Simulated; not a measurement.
# Se8RbBe5, PBE: a self-consistent calculation at fixed positions

Program: an electronic-structure code (development build), plane waves with its own PAW datasets. The cell is a known structure type with other elements put in, then strained and with its atoms displaced. It was generated, and needn't be a real material.

## Input

Lengths are in Å, energies in eV and positions fractional. Keys for the starting density, mixing and convergence are left out.

```yaml
crystal:
  lattice:
    - [0.006406, 3.633741, -0.009627]
    - [9.28059, -1.800322, -0.002277]
    - [2.298958, 0.027426, -8.771968]
  atoms:
    - { symbol: Se, position: [0.229436, 0.497873, 0.83133] }
    - { symbol: Se, position: [0.818441, 0.515984, 0.166464] }
    - { symbol: Rb, position: [0.406081, 2.6e-05, 0.501488] }
    - { symbol: Se, position: [0.13509, 0.340108, 0.502149] }
    - { symbol: Se, position: [0.839129, 0.660438, 0.481609] }
    - { symbol: Se, position: [0.063332, 0.144594, 0.17378] }
    - { symbol: Se, position: [0.904836, 0.809373, 0.8541] }
    - { symbol: Se, position: [0.590715, 0.171531, 0.843362] }
    - { symbol: Se, position: [0.458202, 0.891232, 0.151802] }
    - { symbol: Be, position: [0.352951, 0.59506, 0.343121] }
    - { symbol: Be, position: [0.724599, 0.405381, 0.662493] }
    - { symbol: Be, position: [0.348878, 0.680064, 0.99999] }
    - { symbol: Be, position: [0.669232, 0.33109, 0.020104] }
    - { symbol: Be, position: [0.050314, 0.025847, 0.98666] }
kpoints:
  mp_grid: { grid: [5, 2, 2], shift: [0.5, 0.0, 0.0] }
magnetization:
  spin_polarized: false
scf:
  occupations: { method: fermi_dirac }
  lower_state_search: "off"
hamiltonian:
  pseudopotentials: { kind: paw }
  xc: pbe
basis:
  ecutwfc: 420
```

## Result

- Free energy: -47486.4941 eV per cell, -3391.8924 eV per atom (its zero depends on the PAW datasets)
- Energy extrapolated to zero smearing: -47486.3092 eV per cell
- Valence electrons: 147
- k-points at the start of the run: 12
- Spin: not polarised

Electrons near each atom are the smooth valence density's integral over a sphere (radii in Å: Se 1.40, Rb 1.40, Be 1.31). The spheres may overlap, only waves up to 11 Å⁻¹ are summed, and the values aren't ionic charges.

| Atom | Electrons |
|---|---|
| Se 1 | 14.84 |
| Se 2 | 14.90 |
| Rb 3 | 7.47 |
| Se 4 | 14.89 |
| Se 5 | 14.95 |
| Se 6 | 14.90 |
| Se 7 | 14.90 |
| Se 8 | 15.00 |
| Se 9 | 14.84 |
| Be 10 | 1.63 |
| Be 11 | 1.63 |
| Be 12 | 1.64 |
| Be 13 | 1.48 |
| Be 14 | 1.86 |

Long-wave Fourier components of the smooth valence density, as its integral over the cell times exp(-iG·r), in electrons:

| h k l | d, Å | Re | Im |
|---|---|---|---|
| 0 1 0 | 8.979 | -7.43 | -0.49 |
| 0 0 1 | 8.770 | 13.4 | -2.53 |
| 0 1 1 | 7.265 | 14.7 | -4.74 |
| 0 1 -1 | 5.602 | 11.5 | 7.75 |
| 0 2 0 | 4.489 | 3.76 | -4.48 |
| 0 2 1 | 4.485 | 3.35 | -12.6 |
| 0 1 2 | 4.407 | -10.1 | -3.29 |
| 0 0 2 | 4.385 | 0.37 | 4.14 |
| 0 2 -1 | 3.639 | 11.3 | 10.6 |
| 0 2 2 | 3.632 | -7.09 | -9.88 |
| 0 1 -2 | 3.596 | -1.64 | 9.79 |
| 1 0 0 | 3.563 | 15.4 | 2.79 |
| 1 -1 0 | 3.560 | -2.18 | -3.45 |
| 1 0 1 | 3.367 | -4.86 | 0.53 |

This state isn't known to be the ground state.
